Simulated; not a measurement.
# Ca2Cu2F8, r2SCAN: a self-consistent calculation at fixed positions

Program: an electronic-structure code (development build), plane waves with its own PAW datasets. The cell is strained, with displaced atoms. It was generated, and needn't be a real material.

## Input

Lengths are in Å, energies in eV and positions fractional. Keys for the starting density, mixing and convergence are left out.

```yaml
crystal:
  lattice:
    - [-0.019466, 5.245212, 0.008657]
    - [5.294793, -0.019466, -0.033873]
    - [2.670169, 2.604565, -5.083202]
  atoms:
    - { symbol: Ca, position: [0.246952, 0.256585, 0.497295] }
    - { symbol: Ca, position: [0.738095, 0.742627, 0.51573] }
    - { symbol: Cu, position: [0.507966, 0.008142, 0.998558] }
    - { symbol: Cu, position: [0.995683, 0.486327, 0.003174] }
    - { symbol: F, position: [0.804904, 0.308705, 0.749829] }
    - { symbol: F, position: [0.301326, 0.447344, 0.755292] }
    - { symbol: F, position: [0.442495, 0.948075, 0.739829] }
    - { symbol: F, position: [0.947824, 0.80757, 0.733163] }
    - { symbol: F, position: [0.691417, 0.536629, 0.252567] }
    - { symbol: F, position: [0.183764, 0.696323, 0.258669] }
    - { symbol: F, position: [0.042383, 0.186916, 0.263714] }
    - { symbol: F, position: [0.552783, 0.047137, 0.260282] }
kpoints:
  mp_grid: { grid: [4, 4, 4], shift: [0.5, 0.0, 0.5] }
magnetization:
  spin_polarized: false
scf:
  occupations: { method: cold, width: 0.0173 }
  lower_state_search: "off"
hamiltonian:
  pseudopotentials: { kind: paw }
  xc: r2scan
basis:
  ecutwfc: 500
```

## Result

- Free energy: -23395.7356 eV per cell, -1949.6446 eV per atom (its zero depends on the PAW datasets)
- Energy extrapolated to zero smearing: -23395.7355 eV per cell
- Valence electrons: 114
- k-points at the start of the run: 32
- Spin: not polarised

Electrons near each atom are the smooth valence density's integral over a sphere (radii in Å: Ca 1.40, Cu 1.40, F 0.96). The spheres may overlap, only waves up to 11 Å⁻¹ are summed, and the values aren't ionic charges.

| Atom | Electrons |
|---|---|
| Ca 1 | 8.62 |
| Ca 2 | 8.67 |
| Cu 3 | 19.21 |
| Cu 4 | 19.36 |
| F 5 | 6.80 |
| F 6 | 6.79 |
| F 7 | 6.76 |
| F 8 | 6.76 |
| F 9 | 6.77 |
| F 10 | 6.76 |
| F 11 | 6.77 |
| F 12 | 6.77 |

Long-wave Fourier components of the smooth valence density, as its integral over the cell times exp(-iG·r), in electrons:

| h k l | d, Å | Re | Im |
|---|---|---|---|
| 0 0 1 | 5.070 | 16.0 | 0.43 |
| 0 1 1 | 4.718 | -1.63 | -2.60 |
| 0 1 0 | 4.669 | -0.36 | -2.51 |
| 1 0 0 | 4.665 | 0.21 | 1.52 |
| 1 0 1 | 4.653 | -0.23 | 0.52 |
| 1 -1 0 | 3.740 | -27.6 | 0.76 |
| 1 1 1 | 3.712 | -26.2 | -1.02 |
| 1 -1 -1 | 3.026 | -39.6 | -0.31 |
| 1 1 2 | 3.005 | -40.6 | 1.09 |
| 1 -1 1 | 2.994 | -39.9 | 1.60 |
| 1 1 0 | 2.986 | -38.7 | -0.71 |
| 0 1 2 | 2.866 | 2.60 | -1.61 |
| 1 0 -1 | 2.845 | -0.20 | 1.71 |
| 1 0 2 | 2.837 | 1.42 | -0.14 |

This state isn't known to be the ground state.
